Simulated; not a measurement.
# Cd4Sb6S2, r2SCAN: a self-consistent calculation at fixed positions

Program: an electronic-structure code (development build), plane waves with its own PAW datasets. The cell is a known structure type with other elements put in, then strained and with its atoms displaced. It was generated, and needn't be a real material.

## Input

Lengths are in Å, energies in eV and positions fractional. Keys for the starting density, mixing and convergence are left out.

```yaml
crystal:
  lattice:
    - [4.273105, 4.673459, -0.025793]
    - [4.282857, -4.682071, -0.064843]
    - [1.409298, -0.032322, -7.754954]
  atoms:
    - { symbol: Cd, position: [0.140728, 0.854888, 0.003118] }
    - { symbol: Cd, position: [0.847712, 0.142936, 0.504182] }
    - { symbol: Cd, position: [0.649793, 0.350153, 0.930798] }
    - { symbol: Cd, position: [0.343318, 0.638824, 0.429065] }
    - { symbol: Sb, position: [0.193415, 0.106226, 0.669822] }
    - { symbol: Sb, position: [0.105223, 0.191352, 0.180603] }
    - { symbol: Sb, position: [0.022338, 0.458136, 0.95495] }
    - { symbol: Sb, position: [0.455351, 0.035171, 0.460017] }
    - { symbol: Sb, position: [0.441336, 0.354919, 0.233752] }
    - { symbol: Sb, position: [0.337813, 0.440376, 0.747635] }
    - { symbol: S, position: [0.621776, 0.861844, 0.94757] }
    - { symbol: S, position: [0.86114, 0.61245, 0.445907] }
kpoints:
  mp_grid: { grid: [3, 3, 3], shift: [0.5, 0.5, 0.5] }
magnetization:
  spin_polarized: false
scf:
  occupations: { method: fermi_dirac }
  lower_state_search: "off"
hamiltonian:
  pseudopotentials: { kind: paw }
  xc: r2scan
basis:
  ecutwfc: 500
```

## Result

- Free energy: -73870.7461 eV per cell, -6155.8955 eV per atom (its zero depends on the PAW datasets)
- Energy extrapolated to zero smearing: -73870.6258 eV per cell
- Valence electrons: 182
- k-points at the start of the run: 14
- Spin: not polarised

Electrons near each atom are the smooth valence density's integral over a sphere (radii in Å: Cd 1.40, Sb 1.40, S 1.32). The spheres may overlap, only waves up to 11 Å⁻¹ are summed, and the values aren't ionic charges.

| Atom | Electrons |
|---|---|
| Cd 1 | 18.75 |
| Cd 2 | 18.80 |
| Cd 3 | 18.99 |
| Cd 4 | 18.90 |
| Sb 5 | 13.67 |
| Sb 6 | 13.59 |
| Sb 7 | 13.69 |
| Sb 8 | 13.68 |
| Sb 9 | 13.60 |
| Sb 10 | 13.60 |
| S 11 | 5.04 |
| S 12 | 5.04 |

Long-wave Fourier components of the smooth valence density, as its integral over the cell times exp(-iG·r), in electrons:

| h k l | d, Å | Re | Im |
|---|---|---|---|
| 0 0 1 | 7.739 | 0.35 | -0.05 |
| 0 1 0 | 6.253 | -5.51 | -34.6 |
| 1 0 0 | 6.249 | -2.93 | -33.3 |
| 0 1 1 | 5.254 | -16.0 | -2.50 |
| 1 0 1 | 5.220 | 14.7 | 5.56 |
| 1 -1 0 | 4.678 | 0.56 | -0.24 |
| 1 0 -1 | 4.569 | 21.1 | -2.37 |
| 0 1 -1 | 4.549 | -21.8 | 3.42 |
| 1 1 0 | 4.201 | 32.1 | 0.41 |
| 1 1 1 | 4.025 | 1.02 | -2.55 |
| 1 -1 -1 | 4.018 | -4.40 | -35.4 |
| 1 -1 1 | 3.989 | 5.64 | -38.1 |
| 0 0 2 | 3.870 | 41.2 | 18.3 |
| 0 1 2 | 3.530 | 1.20 | -3.72 |

This state isn't known to be the ground state.
